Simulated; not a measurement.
# Rb2NaCrF6, r2SCAN: a self-consistent calculation at fixed positions

Program: an electronic-structure code (development build), plane waves with its own PAW datasets. The cell is a slab in vacuum. It was generated, and needn't be a real material.

## Input

Lengths are in Å, energies in eV and positions fractional. Keys for the starting density, mixing and convergence are left out.

```yaml
crystal:
  lattice:
    - [6.044998, 0.0, 0.0]
    - [-3.030549, 5.132525, 0.0]
    - [0.0, 0.0, 20.93592401]
  atoms:
    - { symbol: Rb, position: [0.712033, 0.287311, 0.41736539] }
    - { symbol: Rb, position: [0.028432, 0.963312, 0.53693289] }
    - { symbol: Na, position: [0.357134, 0.622798, 0.4664789] }
    - { symbol: Cr, position: [0.714189, 0.324049, 0.59399929] }
    - { symbol: F, position: [0.200164, 0.28086, 0.40600071] }
    - { symbol: F, position: [0.198192, 0.822808, 0.40821615] }
    - { symbol: F, position: [0.547585, 0.980925, 0.53969141] }
    - { symbol: F, position: [0.555342, 0.466515, 0.53212425] }
    - { symbol: F, position: [0.003404, 0.445685, 0.54290802] }
    - { symbol: F, position: [0.728452, 0.810011, 0.41091492] }
kpoints:
  mp_grid: { grid: [4, 4, 1], shift: [0.0, 0.0, 0.0] }
magnetization:
  spin_polarized: false
scf:
  occupations: { method: fermi_dirac }
  lower_state_search: "off"
hamiltonian:
  pseudopotentials: { kind: paw }
  xc: r2scan
efield:
  axis: 3
  dipole_correction: true
  amplitude: -0.099
basis:
  ecutwfc: 500
```

## Result

- Free energy: -16285.5996 eV per cell, -1628.5600 eV per atom (its zero depends on the PAW datasets)
- Energy extrapolated to zero smearing: -16285.3143 eV per cell
- Valence electrons: 83
- k-points at the start of the run: 10
- Spin: not polarised

Electrons near each atom are the smooth valence density's integral over a sphere (radii in Å: Rb 1.40, Na 1.40, Cr 1.40, F 0.96). The spheres may overlap, only waves up to 11 Å⁻¹ are summed, and the values aren't ionic charges.

| Atom | Electrons |
|---|---|
| Rb 1 | 7.45 |
| Rb 2 | 7.44 |
| Na 3 | 8.45 |
| Cr 4 | 13.20 |
| F 5 | 6.55 |
| F 6 | 6.55 |
| F 7 | 6.67 |
| F 8 | 6.68 |
| F 9 | 6.72 |
| F 10 | 6.56 |

Long-wave Fourier components of the smooth valence density, as the integral over the cell of the density times exp(-iG·r), in electrons:

| h k l | d, Å | Re | Im |
|---|---|---|---|
| 0 0 1 | 20.936 | -74.3 | -3.16 |
| 0 0 2 | 10.468 | 51.4 | 4.33 |
| 0 0 3 | 6.979 | -22.1 | -2.16 |
| 0 0 4 | 5.234 | -4.28 | -3.30 |
| 1 -1 0 | 5.213 | -9.39 | -1.98 |
| 1 0 0 | 5.205 | -5.31 | 8.64 |
| 0 1 0 | 5.133 | -8.02 | -7.02 |
| 1 -1 1 | 5.058 | 13.2 | -5.68 |
| 1 -1 -1 | 5.058 | 2.72 | 7.16 |
| 1 0 1 | 5.051 | -3.39 | -8.01 |
| 1 0 -1 | 5.051 | 13.8 | -5.77 |
| 0 1 1 | 4.985 | 14.4 | 2.10 |
| 0 1 -1 | 4.985 | 0.40 | 8.33 |
| 1 -1 2 | 4.666 | -13.2 | 12.9 |

This state isn't known to be the ground state. Spin polarisation was switched off, and a magnetic state may lie much lower.
